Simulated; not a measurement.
# GeRb2LiF6, r2SCAN: a self-consistent calculation at fixed positions

Program: an electronic-structure code (development build), plane waves with its own PAW datasets. The cell is a known structure type with other elements put in, at an estimated volume. It was generated, and needn't be a real material.

## Input

Lengths are in Å, energies in eV and positions fractional. Keys for the starting density, mixing and convergence are left out.

```yaml
crystal:
  lattice:
    - [0.0, 4.327678, 4.327678]
    - [4.327678, 0.0, 4.327678]
    - [4.327678, 4.327678, 0.0]
  atoms:
    - { symbol: Ge, position: [0.0, 0.0, 0.0] }
    - { symbol: Rb, position: [0.25, 0.25, 0.25] }
    - { symbol: Rb, position: [0.75, 0.75, 0.75] }
    - { symbol: Li, position: [0.5, 0.5, 0.5] }
    - { symbol: F, position: [0.76, 0.24, 0.24] }
    - { symbol: F, position: [0.24, 0.76, 0.24] }
    - { symbol: F, position: [0.24, 0.76, 0.76] }
    - { symbol: F, position: [0.76, 0.24, 0.76] }
    - { symbol: F, position: [0.24, 0.24, 0.76] }
    - { symbol: F, position: [0.76, 0.76, 0.24] }
kpoints:
  mp_grid: { grid: [4, 4, 4], shift: [0.0, 0.0, 0.0] }
magnetization:
  spin_polarized: false
scf:
  occupations: { method: gaussian, width: 0.0313 }
  lower_state_search: "off"
hamiltonian:
  pseudopotentials: { kind: paw }
  xc: r2scan
total_charge: 1
basis:
  ecutwfc: 500
```

## Result

- Free energy: -15936.4177 eV per cell, -1593.6418 eV per atom (its zero depends on the PAW datasets)
- Energy extrapolated to zero smearing: -15936.4177 eV per cell
- Valence electrons: 76
- k-points at the start of the run: 8
- Spin: not polarised

Electrons near each atom are the smooth valence density's integral over a sphere (radii in Å: Ge 1.40, Rb 1.40, Li 1.40, F 0.96). The spheres may overlap, only waves up to 11 Å⁻¹ are summed, and the values aren't ionic charges.

| Atom | Electrons |
|---|---|
| Ge 1 | 12.60 |
| Rb 2 | 7.46 |
| Rb 3 | 7.46 |
| Li 4 | 2.45 |
| F 5 | 6.65 |
| F 6 | 6.65 |
| F 7 | 6.65 |
| F 8 | 6.65 |
| F 9 | 6.65 |
| F 10 | 6.65 |

Long-wave Fourier components of the smooth valence density, as its integral over the cell times exp(-iG·r), in electrons:

| h k l | d, Å | Re | Im |
|---|---|---|---|
| 0 0 1 | 4.997 | 11.7 | 0.00 |
| 0 1 0 | 4.997 | 11.7 | 0.00 |
| 1 0 0 | 4.997 | 11.7 | 0.00 |
| 1 1 1 | 4.997 | 11.7 | 0.00 |
| 0 1 1 | 4.328 | 13.8 | 0.00 |
| 1 0 1 | 4.328 | 13.8 | 0.00 |
| 1 1 0 | 4.328 | 13.8 | 0.00 |
| 0 1 -1 | 3.060 | 8.85 | 0.00 |
| 1 0 -1 | 3.060 | 8.85 | 0.00 |
| 1 1 2 | 3.060 | 8.85 | 0.00 |
| 1 2 1 | 3.060 | 8.85 | 0.00 |
| 1 -1 0 | 3.060 | 8.85 | 0.00 |
| 2 1 1 | 3.060 | 8.85 | 0.00 |
| 0 1 2 | 2.610 | 6.35 | 0.00 |

This state isn't known to be the ground state.
